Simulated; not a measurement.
# O3H2, r2SCAN: a self-consistent calculation at fixed positions

Program: an electronic-structure code (development build), plane waves with its own PAW datasets. The system is an isolated atom, molecule or cluster in a periodic box.

## Input

Lengths are in Å, energies in eV and positions fractional. Keys for the starting density, mixing and convergence are left out.

```yaml
crystal:
  lattice:
    - [14.987938, 0.0, 0.0]
    - [0.0, 14.987938, 0.0]
    - [0.0, 0.0, 14.987938]
  atoms:
    - { symbol: O, position: [0.5, 0.5, 0.5] }
    - { symbol: O, position: [0.5, 0.5, 0.579452678] }
    - { symbol: H, position: [0.5, 0.558713882, 0.606808009] }
    - { symbol: O, position: [0.5, 0.5, 0.420547322] }
    - { symbol: H, position: [0.5, 0.558713882, 0.393191991] }
kpoints:
  mp_grid: { grid: [1, 1, 1], shift: [0.0, 0.0, 0.0] }
magnetization:
  spin_polarized: false
scf:
  occupations: { method: gaussian, width: 0.0187 }
  lower_state_search: "off"
hamiltonian:
  pseudopotentials: { kind: paw }
  xc: r2scan
basis:
  ecutwfc: 500
```

## Result

- Free energy: -1722.7445 eV per cell, -344.5489 eV per atom (its zero depends on the PAW datasets)
- Energy extrapolated to zero smearing: -1722.7445 eV per cell
- Valence electrons: 20
- k-points at the start of the run: 1
- Spin: not polarised

Electrons near each atom are the smooth valence density's integral over a sphere (radii in Å: O 0.95, H 0.66). The spheres may overlap, only waves up to 11 Å⁻¹ are summed, and the values aren't ionic charges.

| Atom | Electrons |
|---|---|
| O 1 | 6.90 |
| O 2 | 6.36 |
| H 3 | 1.06 |
| O 4 | 6.36 |
| H 5 | 1.06 |

Long-wave Fourier components of the smooth valence density, as its integral over the cell times exp(-iG·r), in electrons:

| h k l | d, Å | Re | Im |
|---|---|---|---|
| 0 0 1 | 14.988 | -17.9 | 0.00 |
| 0 1 0 | 14.988 | -19.6 | 0.48 |
| 1 0 0 | 14.988 | -19.7 | 0.00 |
| 0 1 1 | 10.598 | 17.5 | -0.37 |
| 0 1 -1 | 10.598 | 17.5 | -0.37 |
| 1 0 1 | 10.598 | 17.6 | 0.00 |
| 1 0 -1 | 10.598 | 17.6 | 0.00 |
| 1 1 0 | 10.598 | 19.3 | -0.47 |
| 1 -1 0 | 10.598 | 19.3 | 0.47 |
| 1 1 1 | 8.653 | -17.2 | 0.36 |
| 1 1 -1 | 8.653 | -17.2 | 0.36 |
| 1 -1 1 | 8.653 | -17.2 | -0.36 |
| 1 -1 -1 | 8.653 | -17.2 | -0.36 |
| 0 0 2 | 7.494 | 12.3 | 0.00 |

This state isn't known to be the ground state.
